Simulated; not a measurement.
# Pd3InN, r2SCAN +U: a self-consistent calculation at fixed positions

Program: an electronic-structure code (development build), plane waves with its own PAW datasets. The cell is a known structure type with other elements put in, at an estimated volume. It was generated, and needn't be a real material.

## Input

Lengths are in Å, energies in eV and positions fractional. Keys for the starting density, mixing and convergence are left out.

```yaml
crystal:
  lattice:
    - [4.236507, 0.0, 0.0]
    - [0.0, 4.236507, 0.0]
    - [0.0, 0.0, 4.236507]
  atoms:
    - { symbol: Pd, position: [0.5, 0.5, 0.0] }
    - { symbol: Pd, position: [0.0, 0.5, 0.5] }
    - { symbol: Pd, position: [0.5, 0.0, 0.5] }
    - { symbol: In, position: [0.0, 0.0, 0.0] }
    - { symbol: "N", position: [0.5, 0.5, 0.5] }
kpoints:
  mp_grid: { grid: [4, 4, 4], shift: [0.5, 0.5, 0.5] }
magnetization:
  spin_polarized: true
scf:
  occupations: { method: fermi_dirac }
hamiltonian:
  pseudopotentials: { kind: paw }
  xc: r2scan
  hubbard:
    projectors: all-electron-ortho-atomic
    sites:
      - { species: Pd, l: d, u_eff: 3.15 }
      - { species: "N", l: p, u_eff: 0.0 }
    v: [{ species: [Pd, "N"], l: [d, p], v: 0.48, r_cut: 2.542 }]
basis:
  ecutwfc: 500
```

## Result

- Free energy: -26951.2760 eV per cell, -5390.2552 eV per atom (its zero depends on the PAW datasets)
- Energy extrapolated to zero smearing: -26951.2623 eV per cell
- Valence electrons: 72
- k-points at the start of the run: 4
- Spin: collinear, with every site's spin moment under 0.01 μB

Electrons near each atom are the smooth valence density's integral over a sphere (radii in Å: Pd 1.40, In 1.40, N 1.02). The spheres may overlap, only waves up to 11 Å⁻¹ are summed, and the values aren't ionic charges.

| Atom | Electrons |
|---|---|
| Pd 1 | 17.44 |
| Pd 2 | 17.44 |
| Pd 3 | 17.44 |
| In 4 | 11.33 |
| N 5 | 4.87 |

Long-wave Fourier components of the smooth valence density, as its integral over the cell times exp(-iG·r), in electrons:

| h k l | d, Å | Re | Im |
|---|---|---|---|
| 0 0 1 | 4.237 | -8.82 | 0.00 |
| 0 1 0 | 4.237 | -8.82 | 0.00 |
| 1 0 0 | 4.237 | -8.82 | 0.00 |
| 0 1 1 | 2.996 | -0.95 | 0.00 |
| 0 1 -1 | 2.996 | -0.95 | 0.00 |
| 1 0 1 | 2.996 | -0.95 | 0.00 |
| 1 0 -1 | 2.996 | -0.95 | 0.00 |
| 1 1 0 | 2.996 | -0.95 | 0.00 |
| 1 -1 0 | 2.996 | -0.95 | 0.00 |
| 1 1 1 | 2.446 | 32.4 | 0.00 |
| 1 1 -1 | 2.446 | 32.4 | 0.00 |
| 1 -1 1 | 2.446 | 32.4 | 0.00 |
| 1 -1 -1 | 2.446 | 32.4 | 0.00 |
| 0 0 2 | 2.118 | 31.7 | 0.00 |

This state isn't known to be the ground state.
